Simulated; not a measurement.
# Hg2Nd2Cs2Se6, PBE: a self-consistent calculation at fixed positions

Program: an electronic-structure code (development build), plane waves with its own PAW datasets. The cell is disordered. It was generated, and needn't be a real material.

## Input

Lengths are in Å, energies in eV and positions fractional. Keys for the starting density, mixing and convergence are left out.

```yaml
crystal:
  lattice:
    - [6.860248, -0.960226, 0.9935]
    - [-0.334984, 7.265066, 0.714969]
    - [0.84623, -0.309477, 7.88541]
  atoms:
    - { symbol: Hg, position: [0.314707, 0.95731, 0.044911] }
    - { symbol: Hg, position: [0.870495, 0.120435, 0.04129] }
    - { symbol: Nd, position: [0.999911, 0.316898, 0.645243] }
    - { symbol: Nd, position: [0.440058, 0.106906, 0.634899] }
    - { symbol: Cs, position: [0.952927, 0.551866, 0.205228] }
    - { symbol: Cs, position: [0.478047, 0.601726, 0.8015] }
    - { symbol: Se, position: [0.086737, 0.134937, 0.288122] }
    - { symbol: Se, position: [0.594813, 0.798957, 0.153619] }
    - { symbol: Se, position: [0.75886, 0.885555, 0.437193] }
    - { symbol: Se, position: [0.5119, 0.284871, 0.122385] }
    - { symbol: Se, position: [0.444185, 0.48167, 0.396785] }
    - { symbol: Se, position: [0.984738, 0.746975, 0.629407] }
kpoints:
  mp_grid: { grid: [3, 3, 3], shift: [0.5, 0.5, 0.5] }
magnetization:
  spin_polarized: false
scf:
  occupations: { method: fermi_dirac }
  lower_state_search: "off"
hamiltonian:
  pseudopotentials: { kind: paw }
  xc: pbe
basis:
  ecutwfc: 420
```

## Result

- Free energy: -86445.1288 eV per cell, -7203.7607 eV per atom (its zero depends on the PAW datasets)
- Energy extrapolated to zero smearing: -86444.3625 eV per cell
- Valence electrons: 182
- k-points at the start of the run: 14
- Spin: not polarised

Electrons near each atom are the smooth valence density's integral over a sphere (radii in Å: Hg 1.40, Nd 1.40, Cs 1.40, Se 1.40). The spheres may overlap, only waves up to 11 Å⁻¹ are summed, and the values aren't ionic charges.

| Atom | Electrons |
|---|---|
| Hg 1 | 18.64 |
| Hg 2 | 18.59 |
| Nd 3 | 11.47 |
| Nd 4 | 11.45 |
| Cs 5 | 6.71 |
| Cs 6 | 6.71 |
| Se 7 | 14.94 |
| Se 8 | 14.93 |
| Se 9 | 14.86 |
| Se 10 | 14.89 |
| Se 11 | 14.88 |
| Se 12 | 14.87 |

Long-wave Fourier components of the smooth valence density, as its integral over the cell times exp(-iG·r), in electrons:

| h k l | d, Å | Re | Im |
|---|---|---|---|
| 0 0 1 | 7.644 | 4.35 | -32.5 |
| 0 1 0 | 7.168 | 29.9 | -7.71 |
| 1 0 0 | 6.654 | -6.68 | 6.07 |
| 1 0 1 | 5.840 | -8.94 | 10.7 |
| 0 1 1 | 5.512 | 14.4 | -21.9 |
| 1 -1 0 | 5.408 | 23.1 | 7.90 |
| 0 1 -1 | 4.986 | 28.4 | -1.63 |
| 1 -1 1 | 4.736 | -9.55 | -24.9 |
| 1 1 0 | 4.477 | -1.90 | -2.18 |
| 1 0 -1 | 4.469 | -19.1 | -17.3 |
| 1 1 1 | 4.345 | 7.35 | -32.8 |
| 1 -1 -1 | 4.151 | -36.3 | 21.5 |
| 0 0 2 | 3.822 | 11.7 | -41.2 |
| 1 0 2 | 3.772 | -3.87 | 5.03 |

This state isn't known to be the ground state.
